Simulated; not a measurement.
# SnBNi2, a composed functional: a self-consistent calculation at fixed positions

Program: an electronic-structure code (development build), plane waves with its own PAW datasets. The cell is a known structure type with other elements put in, then strained and with its atoms displaced. It was generated, and needn't be a real material.

## Input

Lengths are in Å, energies in eV and positions fractional. Keys for the starting density, mixing and convergence are left out.

```yaml
crystal:
  lattice:
    - [0.016952, 2.863352, 2.864095]
    - [2.924223, -0.017316, 2.898362]
    - [2.905739, 2.879135, 0.001168]
  atoms:
    - { symbol: Sn, position: [0.003318, 0.003245, 0.995063] }
    - { symbol: B, position: [0.484234, 0.519827, 0.498884] }
    - { symbol: Ni, position: [0.222461, 0.250938, 0.258667], spin: 2.0 }
    - { symbol: Ni, position: [0.755228, 0.756842, 0.735785], spin: 2.0 }
kpoints:
  mp_grid: { grid: [3, 3, 3], shift: [0, 0, 0] }
magnetization:
  spin_polarized: true
scf:
  occupations: { method: cold, width: 0.0131 }
hamiltonian:
  pseudopotentials: { kind: paw }
  xc: { preset: r2scan0, exx: 0.312 }
basis:
  ecutwfc: 500
```

## Result

The hybrid ran on the mesh above. Its free energy and density were then corrected to a 5×5×5 mesh, by adding the change that an r2SCAN run showed between the two meshes.

- Free energy: -17876.0430 eV per cell, -4469.0108 eV per atom (its zero depends on the PAW datasets)
- Valence electrons: 53
- k-points at the start of the run: 14
- Spin: collinear
- Total spin moment of the cell: about 0.1 μB

Electrons near each atom are the smooth valence density's integral over a sphere (radii in Å: Sn 1.40, B 1.15, Ni 1.38). The spheres may overlap, only waves up to 11 Å⁻¹ are summed, and the values aren't ionic charges. The spin moments are the program's own, from other spheres that don't overlap.

| Atom | Electrons | Spin moment, μB |
|---|---|---|
| Sn 1 | 12.57 | 0.02 |
| B 2 | 2.34 | 0.10 |
| Ni 3 | 17.95 | 0.12 |
| Ni 4 | 17.95 | 0.14 |

Long-wave Fourier components of the smooth valence density, as its integral over the cell times exp(-iG·r), in electrons:

| h k l | d, Å | Re | Im |
|---|---|---|---|
| 0 1 0 | 3.363 | 7.97 | -0.02 |
| 1 1 1 | 3.336 | 5.94 | -0.16 |
| 0 0 1 | 3.334 | 5.28 | 0.23 |
| 1 0 0 | 3.310 | 10.3 | -0.12 |
| 0 1 1 | 2.906 | -17.9 | 0.13 |
| 1 1 0 | 2.880 | -17.7 | -1.59 |
| 1 0 1 | 2.880 | -17.8 | -2.16 |
| 1 2 1 | 2.058 | 27.4 | 0.64 |
| 0 1 -1 | 2.048 | 27.2 | -1.21 |
| 1 -1 0 | 2.046 | 27.1 | 2.10 |
| 1 1 2 | 2.045 | 27.2 | 1.85 |
| 1 0 -1 | 2.033 | 26.8 | 0.87 |
| 2 1 1 | 2.025 | 26.6 | 2.68 |
| 0 2 1 | 1.758 | 4.87 | -0.03 |

This state isn't known to be the ground state.
